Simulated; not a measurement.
# WCl6, a composed functional: a self-consistent calculation at fixed positions

Program: an electronic-structure code (development build), plane waves with its own PAW datasets. The cell is a slab in vacuum. It was generated, and needn't be a real material.

## Input

Lengths are in Å, energies in eV and positions fractional. Keys for the starting density, mixing and convergence are left out.

```yaml
crystal:
  lattice:
    - [5.858371, 0.0, 0.0]
    - [2.67268, 5.991923, 0.0]
    - [0.0, 0.0, 21.36628335]
  atoms:
    - { symbol: W, position: [0.739759, 0.800347, 0.54689543] }
    - { symbol: Cl, position: [0.189671, 0.235093, 0.39782305] }
    - { symbol: Cl, position: [0.751012, 0.102598, 0.49857232] }
    - { symbol: Cl, position: [0.343883, 0.001949, 0.5650193] }
    - { symbol: Cl, position: [0.667893, 0.688942, 0.4586998] }
    - { symbol: Cl, position: [0.70777, 0.49711, 0.60217695] }
    - { symbol: Cl, position: [0.108384, 0.581472, 0.52789273] }
kpoints:
  mp_grid: { grid: [4, 3, 1], shift: [0.0, 0.5, 0.0] }
magnetization:
  spin_polarized: false
scf:
  occupations: { method: gaussian, width: 0.2937 }
  lower_state_search: "off"
hamiltonian:
  pseudopotentials: { kind: paw }
  xc:
    exchange: { pbe: { weight: 1.0, kappa: 0.758, mu: 0.1452 } }
    correlation: { pbe: { weight: 1.0, beta: 0.0425 } }
efield:
  axis: 3
  dipole_correction: true
basis:
  ecutwfc: 420
```

## Result

- Free energy: -16692.0244 eV per cell, -2384.5749 eV per atom (its zero depends on the PAW datasets)
- Energy extrapolated to zero smearing: -16691.9348 eV per cell
- Valence electrons: 56
- k-points at the start of the run: 7
- Spin: not polarised

Electrons near each atom are the smooth valence density's integral over a sphere (radii in Å: W 1.40, Cl 1.28). The spheres may overlap, only waves up to 11 Å⁻¹ are summed, and the values aren't ionic charges.

| Atom | Electrons |
|---|---|
| W 1 | 12.97 |
| Cl 2 | 5.95 |
| Cl 3 | 6.21 |
| Cl 4 | 6.30 |
| Cl 5 | 6.30 |
| Cl 6 | 6.19 |
| Cl 7 | 6.38 |

Long-wave Fourier components of the smooth valence density, as its integral over the cell times exp(-iG·r), in electrons:

| h k l | d, Å | Re | Im |
|---|---|---|---|
| 0 0 1 | 21.366 | -50.9 | 6.00 |
| 0 0 2 | 10.683 | 37.6 | -10.8 |
| 0 0 3 | 7.122 | -21.2 | 13.7 |
| 0 1 0 | 5.992 | 1.43 | 9.38 |
| 0 1 1 | 5.769 | -7.71 | -10.8 |
| 0 1 -1 | 5.769 | 3.68 | -8.81 |
| 1 0 0 | 5.350 | -1.58 | 13.2 |
| 0 0 4 | 5.342 | 7.05 | -14.3 |
| 0 1 2 | 5.226 | 12.8 | 11.3 |
| 0 1 -2 | 5.226 | -6.09 | 9.71 |
| 1 0 1 | 5.190 | -4.37 | -15.0 |
| 1 0 -1 | 5.190 | 7.11 | -10.6 |
| 1 1 0 | 5.173 | -19.1 | -4.68 |
| 1 1 1 | 5.027 | 18.2 | 2.87 |

This state isn't known to be the ground state.
